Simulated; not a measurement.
# NEr3In, PBE +U: a self-consistent calculation at fixed positions

Program: an electronic-structure code (development build), plane waves with its own PAW datasets. The cell is strained, with displaced atoms. It was generated, and needn't be a real material.

## Input

Lengths are in Å, energies in eV and positions fractional. Keys for the starting density, mixing and convergence are left out.

```yaml
crystal:
  lattice:
    - [4.790747, -0.001545, 0.001918]
    - [-0.001545, 4.811807, -0.007384]
    - [0.001918, -0.007384, 4.794987]
  atoms:
    - { symbol: "N", position: [0.492686, 0.494928, 0.487731] }
    - { symbol: Er, position: [0.500317, 0.501428, 0.995481], spin: 3.0 }
    - { symbol: Er, position: [0.995875, 0.492181, 0.494915], spin: 3.0 }
    - { symbol: Er, position: [0.509848, 0.004947, 0.507454], spin: 3.0 }
    - { symbol: In, position: [0.994452, 0.002173, 0.021067] }
kpoints:
  mp_grid: { grid: [4, 4, 4], shift: [0.0, 0.0, 0.5] }
magnetization:
  spin_polarized: true
scf:
  occupations: { method: fermi_dirac, width: 0.0588 }
hamiltonian:
  pseudopotentials: { kind: paw }
  xc: pbe
  hubbard:
    sites: [{ species: Er, l: f, u_eff: 6.85 }]
    projectors: all-electron-ortho-atomic
basis:
  ecutwfc: 420
```

## Result

- Free energy: -42245.7997 eV per cell, -8449.1599 eV per atom (its zero depends on the PAW datasets)
- Energy extrapolated to zero smearing: -42245.7889 eV per cell
- Valence electrons: 84
- k-points at the start of the run: 32
- Spin: collinear
- Total spin moment of the cell: about 9.2 μB

Electrons near each atom are the smooth valence density's integral over a sphere (radii in Å: N 1.02, Er 1.40, In 1.40). The spheres may overlap, only waves up to 11 Å⁻¹ are summed, and the values aren't ionic charges. The spin moments are the program's own, from other spheres that don't overlap.

| Atom | Electrons | Spin moment, μB |
|---|---|---|
| N 1 | 4.85 | -0.04 |
| Er 2 | 19.89 | 3.00 |
| Er 3 | 19.89 | 3.00 |
| Er 4 | 19.88 | 3.00 |
| In 5 | 11.53 | -0.03 |

Long-wave Fourier components of the smooth valence density, as its integral over the cell times exp(-iG·r), in electrons:

| h k l | d, Å | Re | Im |
|---|---|---|---|
| 0 1 0 | 4.812 | -12.1 | -1.58 |
| 0 0 1 | 4.795 | -12.2 | -0.92 |
| 1 0 0 | 4.791 | -12.1 | 1.79 |
| 0 1 -1 | 3.402 | -3.31 | 1.43 |
| 1 -1 0 | 3.396 | -3.25 | 1.40 |
| 1 1 0 | 3.394 | -3.15 | 0.58 |
| 0 1 1 | 3.391 | -3.37 | 1.35 |
| 1 0 1 | 3.390 | -3.39 | -3.32 |
| 1 0 -1 | 3.388 | -3.38 | 1.61 |
| 1 -1 1 | 2.775 | 44.4 | -1.34 |
| 1 1 -1 | 2.772 | 44.3 | 0.49 |
| 1 1 1 | 2.768 | 44.1 | -1.48 |
| 1 -1 -1 | 2.768 | 44.2 | 0.64 |
| 0 2 0 | 2.406 | 45.1 | 0.24 |

This state isn't known to be the ground state. An open f shell has many self-consistent states, and a run often ends in a higher one.
